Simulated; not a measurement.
# O3PbTi, a composed functional: a self-consistent calculation at fixed positions

Program: an electronic-structure code (development build), plane waves with its own PAW datasets. The cell matches entry 1521255 of the Crystallography Open Database, at 1.000 times its volume per atom.

## Input

Lengths are in Å, energies in eV and positions fractional. Keys for the starting density, mixing and convergence are left out.

```yaml
crystal:
  lattice:
    - [3.9039, 0.0, 0.0]
    - [0.0, 3.9039, 0.0]
    - [0.0, 0.0, 4.1348]
  atoms:
    - { symbol: O, position: [0.5, 0.0, 0.613] }
    - { symbol: O, position: [0.0, 0.5, 0.613] }
    - { symbol: O, position: [0.5, 0.5, 0.1339] }
    - { symbol: Pb, position: [0.0, 0.0, 0.0] }
    - { symbol: Ti, position: [0.5, 0.5, 0.5281], spin: 1.0 }
kpoints:
  mp_grid: { grid: [3, 3, 3], shift: [0, 0, 0] }
magnetization:
  spin_polarized: true
scf:
  occupations: { method: gaussian, width: 0.2729 }
hamiltonian:
  pseudopotentials: { kind: paw }
  xc:
    exchange: pbe
    correlation: pbe
    exx: { coeff: 0.272, omega: 0.19 }
basis:
  ecutwfc: 420
```

## Result

The hybrid ran on the mesh above. Its free energy and density were then corrected to a 5×5×4 mesh, by adding the change that a PBE run showed between the two meshes.

- Free energy: -16114.9711 eV per cell, -3222.9942 eV per atom (its zero depends on the PAW datasets)
- Valence electrons: 44
- k-points at the start of the run: 6
- Spin: collinear, with every site's spin moment under 0.01 μB

Electrons near each atom are the smooth valence density's integral over a sphere (radii in Å: O 0.95, Pb 1.40, Ti 1.40). The spheres may overlap, only waves up to 11 Å⁻¹ are summed, and the values aren't ionic charges.

| Atom | Electrons |
|---|---|
| O 1 | 5.76 |
| O 2 | 5.76 |
| O 3 | 5.85 |
| Pb 4 | 11.80 |
| Ti 5 | 12.45 |

Long-wave Fourier components of the smooth valence density, as its integral over the cell times exp(-iG·r), in electrons:

| h k l | d, Å | Re | Im |
|---|---|---|---|
| 0 0 1 | 4.135 | -3.50 | 4.42 |
| 0 1 0 | 3.904 | -4.31 | 0.00 |
| 1 0 0 | 3.904 | -4.31 | 0.00 |
| 0 1 1 | 2.839 | 10.9 | 2.05 |
| 0 1 -1 | 2.839 | 10.9 | -2.05 |
| 1 0 1 | 2.839 | 10.9 | 2.05 |
| 1 0 -1 | 2.839 | 10.9 | -2.05 |
| 1 1 0 | 2.760 | 9.17 | 0.00 |
| 1 -1 0 | 2.760 | 9.17 | 0.00 |
| 1 1 1 | 2.296 | 7.78 | -6.53 |
| 1 1 -1 | 2.296 | 7.78 | 6.53 |
| 1 -1 1 | 2.296 | 7.78 | -6.53 |
| 1 -1 -1 | 2.296 | 7.78 | 6.53 |
| 0 0 2 | 2.067 | 9.72 | -11.2 |

This state isn't known to be the ground state.
